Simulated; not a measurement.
# Rh3Zr, r2SCAN: a self-consistent calculation at fixed positions

Program: an electronic-structure code (development build), plane waves with its own PAW datasets. The cell is disordered. It was generated, and needn't be a real material.

## Input

Lengths are in Å, energies in eV and positions fractional. Keys for the starting density, mixing and convergence are left out.

```yaml
crystal:
  lattice:
    - [4.470923, -0.28473, 0.045569]
    - [-0.040699, 3.514524, -0.509891]
    - [-0.062265, -0.624607, 4.274837]
  atoms:
    - { symbol: Rh, position: [0.352093, 0.331133, 0.045732] }
    - { symbol: Rh, position: [0.983542, 0.759018, 0.966788] }
    - { symbol: Rh, position: [0.962303, 0.304587, 0.436575] }
    - { symbol: Zr, position: [0.549842, 0.809174, 0.577156] }
kpoints:
  mp_grid: { grid: [4, 5, 4], shift: [0.5, 0.5, 0.5] }
magnetization:
  spin_polarized: false
scf:
  occupations: { method: fermi_dirac }
  lower_state_search: "off"
hamiltonian:
  pseudopotentials: { kind: paw }
  xc: r2scan
basis:
  ecutwfc: 500
```

## Result

- Free energy: -23440.6121 eV per cell, -5860.1530 eV per atom (its zero depends on the PAW datasets)
- Energy extrapolated to zero smearing: -23440.5425 eV per cell
- Valence electrons: 63
- k-points at the start of the run: 40
- Spin: not polarised

Electrons near each atom are the smooth valence density's integral over a sphere (radii in Å: Rh 1.40, Zr 1.40). The spheres may overlap, only waves up to 11 Å⁻¹ are summed, and the values aren't ionic charges.

| Atom | Electrons |
|---|---|
| Rh 1 | 16.64 |
| Rh 2 | 16.65 |
| Rh 3 | 16.66 |
| Zr 4 | 10.23 |

Long-wave Fourier components of the smooth valence density, as its integral over the cell times exp(-iG·r), in electrons:

| h k l | d, Å | Re | Im |
|---|---|---|---|
| 1 0 0 | 4.467 | 10.7 | -3.68 |
| 0 0 1 | 4.141 | 6.35 | -2.39 |
| 0 1 0 | 3.394 | -6.63 | -3.37 |
| 0 1 -1 | 3.093 | 8.63 | 1.89 |
| 1 0 -1 | 3.064 | 2.15 | -8.68 |
| 1 0 1 | 3.011 | -2.95 | -13.8 |
| 1 -1 0 | 2.809 | 5.82 | 2.54 |
| 1 -1 1 | 2.615 | 17.7 | -22.3 |
| 1 1 0 | 2.607 | -8.36 | 4.87 |
| 1 1 -1 | 2.477 | 0.81 | 27.8 |
| 0 1 1 | 2.320 | -10.6 | 7.97 |
| 2 0 0 | 2.233 | 15.4 | 10.4 |
| 1 -1 -1 | 2.114 | 9.83 | -16.2 |
| 0 0 2 | 2.071 | 19.1 | 1.35 |

This state isn't known to be the ground state.
